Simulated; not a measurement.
# Sb4Ni2Nd2, r2SCAN: a self-consistent calculation at fixed positions

Program: an electronic-structure code (development build), plane waves with its own PAW datasets. The cell is a known structure type with other elements put in, then strained and with its atoms displaced. It was generated, and needn't be a real material.

## Input

Lengths are in Å, energies in eV and positions fractional. Keys for the starting density, mixing and convergence are left out.

```yaml
crystal:
  lattice:
    - [4.376981, -0.000846, 0.002351]
    - [-0.000846, 4.38088, 0.001965]
    - [0.005138, 0.004294, 9.557483]
  atoms:
    - { symbol: Sb, position: [0.77702, 0.234665, 0.486565] }
    - { symbol: Sb, position: [0.235454, 0.737729, 0.504721] }
    - { symbol: Ni, position: [0.755782, 0.260741, 0.99669] }
    - { symbol: Ni, position: [0.267527, 0.730769, 0.991956] }
    - { symbol: Nd, position: [0.232529, 0.305763, 0.227569] }
    - { symbol: Nd, position: [0.720141, 0.721242, 0.735793] }
    - { symbol: Sb, position: [0.251344, 0.221336, 0.648291] }
    - { symbol: Sb, position: [0.737795, 0.704898, 0.335706] }
kpoints:
  mp_grid: { grid: [4, 4, 2], shift: [0.0, 0.0, 0.0] }
magnetization:
  spin_polarized: false
scf:
  occupations: { method: fermi_dirac }
  lower_state_search: standard
hamiltonian:
  pseudopotentials: { kind: paw }
  xc: r2scan
basis:
  ecutwfc: 500
```

## Result

- Free energy: -52363.8627 eV per cell, -6545.4828 eV per atom (its zero depends on the PAW datasets)
- Energy extrapolated to zero smearing: -52363.5124 eV per cell
- Valence electrons: 124
- k-points at the start of the run: 20
- Spin: not polarised

Electrons near each atom are the smooth valence density's integral over a sphere (radii in Å: Sb 1.40, Ni 1.38, Nd 1.40). The spheres may overlap, only waves up to 11 Å⁻¹ are summed, and the values aren't ionic charges.

| Atom | Electrons |
|---|---|
| Sb 1 | 13.67 |
| Sb 2 | 13.67 |
| Ni 3 | 17.11 |
| Ni 4 | 17.12 |
| Nd 5 | 11.62 |
| Nd 6 | 11.64 |
| Sb 7 | 13.57 |
| Sb 8 | 13.53 |

Long-wave Fourier components of the smooth valence density, as its integral over the cell times exp(-iG·r), in electrons:

| h k l | d, Å | Re | Im |
|---|---|---|---|
| 0 0 1 | 9.557 | -8.07 | -0.23 |
| 0 0 2 | 4.779 | 27.0 | -1.94 |
| 0 1 0 | 4.381 | -8.91 | 0.13 |
| 1 0 0 | 4.377 | 0.11 | -0.15 |
| 0 1 1 | 3.984 | -3.86 | 4.32 |
| 1 0 1 | 3.981 | -0.72 | -3.01 |
| 0 1 -1 | 3.981 | -2.05 | -6.47 |
| 1 0 -1 | 3.978 | -5.64 | 1.32 |
| 0 1 2 | 3.231 | -14.0 | -5.10 |
| 1 0 2 | 3.229 | -16.7 | -2.24 |
| 0 1 -2 | 3.228 | 17.8 | 1.02 |
| 1 0 -2 | 3.226 | 21.4 | -1.44 |
| 0 0 3 | 3.186 | 26.8 | 3.94 |
| 1 -1 0 | 3.097 | -14.4 | 4.54 |

This state isn't known to be the ground state.
